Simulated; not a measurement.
# S2TbCl, a composed functional: a self-consistent calculation at fixed positions

Program: an electronic-structure code (development build), plane waves with its own PAW datasets. The cell is a known structure type with other elements put in, at an estimated volume. It was generated, and needn't be a real material.

## Input

Lengths are in Å, energies in eV and positions fractional. Keys for the starting density, mixing and convergence are left out.

```yaml
crystal:
  lattice:
    - [1.934062, 3.349887, 0.0]
    - [-1.934062, 3.349887, 0.0]
    - [0.0, -2.233258, 7.220706]
  atoms:
    - { symbol: S, position: [0.23272, 0.23272, 0.69816] }
    - { symbol: S, position: [0.76728, 0.76728, 0.30184] }
    - { symbol: Tb, position: [0.5, 0.5, 0.5] }
    - { symbol: Cl, position: [0.0, 0.0, 0.0] }
kpoints:
  mp_grid: { grid: [5, 5, 3], shift: [0.0, 0.0, 0.0] }
magnetization:
  spin_polarized: false
scf:
  occupations: { method: fermi_dirac }
hamiltonian:
  pseudopotentials: { kind: paw }
  xc: { exchange: r2scan, correlation: pbe }
basis:
  ecutwfc: 500
```

## Result

- Free energy: -12848.9409 eV per cell, -3212.2352 eV per atom (its zero depends on the PAW datasets)
- Energy extrapolated to zero smearing: -12848.8624 eV per cell
- Valence electrons: 38
- k-points at the start of the run: 38 (the crystal's symmetry wasn't imposed)
- Spin: not polarised

Electrons near each atom are the smooth valence density's integral over a sphere (radii in Å: S 1.32, Tb 1.40, Cl 1.28). The spheres may overlap, only waves up to 11 Å⁻¹ are summed, and the values aren't ionic charges.

| Atom | Electrons |
|---|---|
| S 1 | 5.29 |
| S 2 | 5.29 |
| Tb 3 | 16.86 |
| Cl 4 | 5.99 |

Long-wave Fourier components of the smooth valence density, as its integral over the cell times exp(-iG·r), in electrons:

| h k l | d, Å | Re | Im |
|---|---|---|---|
| 0 0 1 | 7.221 | -14.0 | 0.00 |
| 0 0 2 | 3.610 | 12.1 | 0.00 |
| 0 1 0 | 3.311 | -7.70 | 0.00 |
| 1 0 0 | 3.311 | -7.70 | 0.00 |
| 1 1 -1 | 3.311 | -7.70 | 0.00 |
| 0 1 -1 | 3.200 | 10.2 | 0.00 |
| 1 0 -1 | 3.200 | 10.2 | 0.00 |
| 1 1 0 | 3.200 | 10.2 | 0.00 |
| 0 1 1 | 2.849 | 18.5 | 0.00 |
| 1 0 1 | 2.849 | 18.5 | 0.00 |
| 1 1 -2 | 2.849 | 18.5 | 0.00 |
| 0 1 -2 | 2.650 | -5.32 | 0.00 |
| 1 0 -2 | 2.650 | -5.33 | 0.00 |
| 1 1 1 | 2.650 | -5.32 | 0.00 |

This state isn't known to be the ground state.
